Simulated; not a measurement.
# CaGe2, BLYP: a self-consistent calculation at fixed positions

Program: an electronic-structure code (development build), plane waves with its own PAW datasets. The cell is a known structure type with other elements put in, then strained and with its atoms displaced. It was generated, and needn't be a real material.

## Input

Lengths are in Å, energies in eV and positions fractional. Keys for the starting density, mixing and convergence are left out.

```yaml
crystal:
  lattice:
    - [1.995465, 3.584151, -0.008258]
    - [-2.007917, 3.59134, 0.059177]
    - [-0.067272, 0.029327, 3.971555]
  atoms:
    - { symbol: Ca, position: [0.950491, 0.044129, 0.003978] }
    - { symbol: Ge, position: [0.373145, 0.293476, 0.486867] }
    - { symbol: Ge, position: [0.684259, 0.681217, 0.505588] }
kpoints:
  mp_grid: { grid: [5, 5, 5], shift: [0.5, 0.5, 0.5] }
magnetization:
  spin_polarized: false
scf:
  occupations: { method: cold, width: 0.1373 }
  lower_state_search: "off"
hamiltonian:
  pseudopotentials: { kind: paw }
  xc: blyp
basis:
  ecutwfc: 420
```

## Result

- Free energy: -10432.6313 eV per cell, -3477.5438 eV per atom (its zero depends on the PAW datasets)
- Energy extrapolated to zero smearing: -10432.6319 eV per cell
- Valence electrons: 38
- k-points at the start of the run: 63
- Spin: not polarised

Electrons near each atom are the smooth valence density's integral over a sphere (radii in Å: Ca 1.40, Ge 1.40). The spheres may overlap, only waves up to 11 Å⁻¹ are summed, and the values aren't ionic charges.

| Atom | Electrons |
|---|---|
| Ca 1 | 8.67 |
| Ge 2 | 13.43 |
| Ge 3 | 13.41 |

Long-wave Fourier components of the smooth valence density, as its integral over the cell times exp(-iG·r), in electrons:

| h k l | d, Å | Re | Im |
|---|---|---|---|
| 0 0 1 | 3.970 | -15.3 | -0.70 |
| 1 1 0 | 3.587 | -6.01 | 1.49 |
| 0 1 0 | 3.500 | -1.17 | -2.34 |
| 1 0 0 | 3.490 | -5.61 | 4.09 |
| 1 1 1 | 2.681 | 16.5 | -0.84 |
| 0 1 1 | 2.674 | 10.1 | -0.97 |
| 1 0 -1 | 2.651 | 15.5 | -0.56 |
| 1 1 -1 | 2.643 | 14.6 | -0.91 |
| 1 0 1 | 2.592 | 13.6 | -0.03 |
| 0 1 -1 | 2.579 | 11.8 | -0.82 |
| 1 2 0 | 2.056 | 18.0 | -1.21 |
| 2 1 0 | 2.050 | 17.8 | -2.88 |
| 1 -1 0 | 2.001 | 16.7 | -1.65 |
| 0 0 2 | 1.985 | 17.8 | 0.50 |

This state isn't known to be the ground state.
